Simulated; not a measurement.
# S2Si2Au, a composed functional: a self-consistent calculation at fixed positions

Program: an electronic-structure code (development build), plane waves with its own PAW datasets. The cell is a known structure type with other elements put in, at an estimated volume. It was generated, and needn't be a real material.

## Input

Lengths are in Å, energies in eV and positions fractional. Keys for the starting density, mixing and convergence are left out.

```yaml
crystal:
  lattice:
    - [0.0, 4.239213, 0.0]
    - [4.239213, 0.0, 0.0]
    - [2.119607, 2.119607, -5.036542]
  atoms:
    - { symbol: S, position: [0.75, 0.25, 0.5] }
    - { symbol: S, position: [0.25, 0.75, 0.5] }
    - { symbol: Si, position: [0.39, 0.39, 0.22] }
    - { symbol: Si, position: [0.61, 0.61, 0.78] }
    - { symbol: Au, position: [0.0, 0.0, 0.0] }
kpoints:
  mp_grid: { grid: [3, 3, 2], shift: [0, 0, 0] }
magnetization:
  spin_polarized: false
scf:
  occupations: { method: fermi_dirac }
hamiltonian:
  pseudopotentials: { kind: paw }
  xc: { exchange: pbe, correlation: pbe, exx: { coeff: 0.054 } }
basis:
  ecutwfc: 420
```

## Result

The hybrid ran on the mesh above. Its free energy and density were then corrected to a 5×5×4 mesh, by adding the change that a PBE run showed between the two meshes.

- Free energy: -16222.9076 eV per cell, -3244.5815 eV per atom (its zero depends on the PAW datasets)
- Valence electrons: 39
- k-points at the start of the run: 8
- Spin: not polarised

Electrons near each atom are the smooth valence density's integral over a sphere (radii in Å: S 1.32, Si 1.40, Au 1.40). The spheres may overlap, only waves up to 11 Å⁻¹ are summed, and the values aren't ionic charges.

| Atom | Electrons |
|---|---|
| S 1 | 5.27 |
| S 2 | 5.27 |
| Si 3 | 3.21 |
| Si 4 | 3.21 |
| Au 5 | 17.69 |

Long-wave Fourier components of the smooth valence density, as its integral over the cell times exp(-iG·r), in electrons:

| h k l | d, Å | Re | Im |
|---|---|---|---|
| 0 0 1 | 5.037 | 7.86 | 0.00 |
| 0 1 0 | 3.907 | 11.4 | 0.00 |
| 0 1 1 | 3.907 | 11.4 | 0.00 |
| 1 0 0 | 3.907 | 11.4 | 0.00 |
| 1 0 1 | 3.907 | 11.4 | 0.00 |
| 1 1 1 | 2.998 | 8.52 | 0.00 |
| 1 -1 0 | 2.998 | 8.55 | 0.00 |
| 0 1 2 | 2.632 | 10.8 | 0.00 |
| 0 1 -1 | 2.632 | 10.8 | 0.00 |
| 1 0 2 | 2.632 | 10.8 | 0.00 |
| 1 0 -1 | 2.632 | 10.8 | 0.00 |
| 1 1 0 | 2.576 | 14.1 | 0.00 |
| 1 -1 1 | 2.576 | 14.1 | 0.00 |
| 1 -1 -1 | 2.576 | 14.1 | 0.00 |

This state isn't known to be the ground state.
